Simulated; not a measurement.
# La2TeO2, PBE: a self-consistent calculation at fixed positions

Program: an electronic-structure code (development build), plane waves with its own PAW datasets. The cell is a crystal's, with a point defect. It was generated, and needn't be a real material.

## Input

Lengths are in Å, energies in eV and positions fractional. Keys for the starting density, mixing and convergence are left out.

```yaml
crystal:
  lattice:
    - [-0.020794, 4.062198, 0.019941]
    - [3.969541, -0.020794, -0.061939]
    - [2.072861, 1.988994, -6.645374]
  atoms:
    - { symbol: La, position: [0.315331, 0.330839, 0.322715] }
    - { symbol: Te, position: [0.640516, 0.636766, 0.688939] }
    - { symbol: O, position: [0.771354, 0.240523, 0.482866] }
    - { symbol: O, position: [0.23616, 0.733856, 0.479164] }
    - { symbol: La, position: [0.987819, 0.979857, 0.008381] }
kpoints:
  mp_grid: { grid: [5, 5, 3], shift: [0.5, 0.5, 0.0] }
magnetization:
  spin_polarized: false
scf:
  occupations: { method: fermi_dirac }
  lower_state_search: "off"
hamiltonian:
  pseudopotentials: { kind: paw }
  xc: pbe
basis:
  ecutwfc: 420
```

## Result

- Free energy: -20615.4501 eV per cell, -4123.0900 eV per atom (its zero depends on the PAW datasets)
- Energy extrapolated to zero smearing: -20615.3897 eV per cell
- Valence electrons: 50
- k-points at the start of the run: 38
- Spin: not polarised

Electrons near each atom are the smooth valence density's integral over a sphere (radii in Å: La 1.40, Te 1.40, O 0.95). The spheres may overlap, only waves up to 11 Å⁻¹ are summed, and the values aren't ionic charges.

| Atom | Electrons |
|---|---|
| La 1 | 8.59 |
| Te 2 | 13.93 |
| O 3 | 5.65 |
| O 4 | 5.67 |
| La 5 | 8.25 |

Long-wave Fourier components of the smooth valence density, as the integral over the cell of the density times exp(-iG·r), in electrons:

| h k l | d, Å | Re | Im |
|---|---|---|---|
| 0 0 1 | 6.622 | -11.7 | 3.52 |
| 1 0 0 | 3.894 | -2.78 | 3.74 |
| 1 0 1 | 3.873 | -4.82 | -5.43 |
| 0 1 1 | 3.833 | -2.58 | -4.77 |
| 0 1 0 | 3.770 | -4.86 | 4.14 |
| 0 0 2 | 3.311 | 3.78 | -1.16 |
| 1 0 -1 | 3.003 | 16.1 | 3.72 |
| 0 1 2 | 2.997 | 16.9 | -0.36 |
| 1 0 2 | 2.975 | 18.2 | -0.02 |
| 0 1 -1 | 2.908 | 16.2 | 3.47 |
| 1 -1 0 | 2.853 | 7.48 | 0.87 |
| 1 1 1 | 2.824 | 7.17 | 1.59 |
| 1 -1 -1 | 2.648 | 6.17 | -6.65 |
| 1 1 2 | 2.612 | 5.35 | 6.33 |

This state isn't known to be the ground state.
